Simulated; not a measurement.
# Si4Ga4, a composed functional: a self-consistent calculation at fixed positions

Program: an electronic-structure code (development build), plane waves with its own PAW datasets. The cell is a known structure type with other elements put in, at an estimated volume. It was generated, and needn't be a real material.

## Input

Lengths are in Å, energies in eV and positions fractional. Keys for the starting density, mixing and convergence are left out.

```yaml
crystal:
  lattice:
    - [6.765257, 0.0, 0.0]
    - [0.0, 3.704246, 0.0]
    - [0.0, 0.0, 5.129182]
  atoms:
    - { symbol: Si, position: [0.04, 0.25, 0.63] }
    - { symbol: Si, position: [0.46, 0.75, 0.13] }
    - { symbol: Si, position: [0.54, 0.25, 0.87] }
    - { symbol: Si, position: [0.96, 0.75, 0.37] }
    - { symbol: Ga, position: [0.178, 0.25, 0.124] }
    - { symbol: Ga, position: [0.322, 0.75, 0.624] }
    - { symbol: Ga, position: [0.678, 0.25, 0.376] }
    - { symbol: Ga, position: [0.822, 0.75, 0.876] }
kpoints:
  mp_grid: { grid: [2, 3, 3], shift: [0, 0, 0] }
magnetization:
  spin_polarized: false
scf:
  occupations: { method: cold, width: 0.1481 }
hamiltonian:
  pseudopotentials: { kind: paw }
  xc:
    exchange: pbe
    correlation: pbe
    exx: { coeff: 0.355, omega: 0.144 }
basis:
  ecutwfc: 420
```

## Result

The hybrid ran on the mesh above. Its free energy and density were then corrected to a 3×5×4 mesh, by adding the change that a PBE run showed between the two meshes.

- Free energy: -17676.9791 eV per cell, -2209.6224 eV per atom (its zero depends on the PAW datasets)
- Valence electrons: 68
- k-points at the start of the run: 8
- Spin: not polarised

Electrons near each atom are the smooth valence density's integral over a sphere (radii in Å: Si 1.40, Ga 1.40). The spheres may overlap, only waves up to 11 Å⁻¹ are summed, and the values aren't ionic charges.

| Atom | Electrons |
|---|---|
| Si 1 | 3.56 |
| Si 2 | 3.56 |
| Si 3 | 3.56 |
| Si 4 | 3.56 |
| Ga 5 | 12.03 |
| Ga 6 | 12.03 |
| Ga 7 | 12.03 |
| Ga 8 | 12.03 |

Long-wave Fourier components of the smooth valence density, as its integral over the cell times exp(-iG·r), in electrons:

| h k l | d, Å | Re | Im |
|---|---|---|---|
| 1 0 1 | 4.087 | 7.70 | 0.00 |
| 1 0 -1 | 4.087 | 7.70 | 0.00 |
| 2 0 0 | 3.383 | -18.8 | 0.00 |
| 0 1 1 | 3.003 | -22.4 | 0.00 |
| 0 1 -1 | 3.003 | 22.4 | 0.00 |
| 2 0 1 | 2.824 | -18.2 | 0.00 |
| 2 0 -1 | 2.824 | 18.2 | 0.00 |
| 1 1 1 | 2.745 | -21.5 | 0.00 |
| 1 1 -1 | 2.745 | -21.5 | 0.00 |
| 1 -1 1 | 2.745 | 21.5 | 0.00 |
| 1 -1 -1 | 2.745 | 21.5 | 0.00 |
| 0 0 2 | 2.565 | 0.39 | 0.00 |
| 2 1 0 | 2.498 | -26.5 | 0.00 |
| 2 -1 0 | 2.498 | 26.5 | 0.00 |

This state isn't known to be the ground state.
